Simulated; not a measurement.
# P2Cu2Th, PBE: a self-consistent calculation at fixed positions

Program: an electronic-structure code (development build), plane waves with its own PAW datasets. The cell is disordered. It was generated, and needn't be a real material.

## Input

Lengths are in Å, energies in eV and positions fractional. Keys for the starting density, mixing and convergence are left out.

```yaml
crystal:
  lattice:
    - [4.203293, -0.495161, -1.317042]
    - [-0.128645, 4.977554, -1.041207]
    - [-0.044928, -0.395932, 4.967723]
  atoms:
    - { symbol: P, position: [0.132914, 0.185978, 0.456818] }
    - { symbol: P, position: [0.01602, 0.547345, 0.283641] }
    - { symbol: Cu, position: [0.815518, 0.592184, 0.696126] }
    - { symbol: Cu, position: [0.963375, 0.137155, 0.864488] }
    - { symbol: Th, position: [0.495733, 0.84912, 0.145976] }
kpoints:
  mp_grid: { grid: [4, 4, 4], shift: [0.5, 0.5, 0.5] }
magnetization:
  spin_polarized: false
scf:
  occupations: { method: fermi_dirac }
  lower_state_search: "off"
hamiltonian:
  pseudopotentials: { kind: paw }
  xc: pbe
basis:
  ecutwfc: 420
```

## Result

- Free energy: -27996.4423 eV per cell, -5599.2885 eV per atom (its zero depends on the PAW datasets)
- Energy extrapolated to zero smearing: -27996.4061 eV per cell
- Valence electrons: 60
- k-points at the start of the run: 32
- Spin: not polarised

Electrons near each atom are the smooth valence density's integral over a sphere (radii in Å: P 1.39, Cu 1.40, Th 1.40). The spheres may overlap, only waves up to 11 Å⁻¹ are summed, and the values aren't ionic charges.

| Atom | Electrons |
|---|---|
| P 1 | 4.60 |
| P 2 | 4.67 |
| Cu 3 | 18.43 |
| Cu 4 | 18.51 |
| Th 5 | 8.54 |

Long-wave Fourier components of the smooth valence density, as its integral over the cell times exp(-iG·r), in electrons:

| h k l | d, Å | Re | Im |
|---|---|---|---|
| 0 1 0 | 4.810 | -0.70 | 0.38 |
| 0 0 1 | 4.513 | 5.89 | 18.8 |
| 1 0 0 | 4.173 | 21.1 | 16.1 |
| 0 1 -1 | 3.984 | 8.08 | -0.46 |
| 1 0 -1 | 3.741 | 19.9 | -19.5 |
| 1 -1 0 | 3.456 | 6.77 | 2.60 |
| 1 1 -1 | 3.127 | -0.01 | -4.62 |
| 1 1 0 | 2.916 | -4.65 | -20.1 |
| 0 1 1 | 2.868 | 14.1 | -11.2 |
| 1 -1 -1 | 2.806 | -4.37 | 4.22 |
| 1 -1 1 | 2.686 | 6.77 | 22.9 |
| 1 0 1 | 2.657 | -10.5 | 14.8 |
| 0 2 -1 | 2.474 | -25.1 | -5.54 |
| 0 2 0 | 2.405 | 2.59 | -23.7 |

This state isn't known to be the ground state.
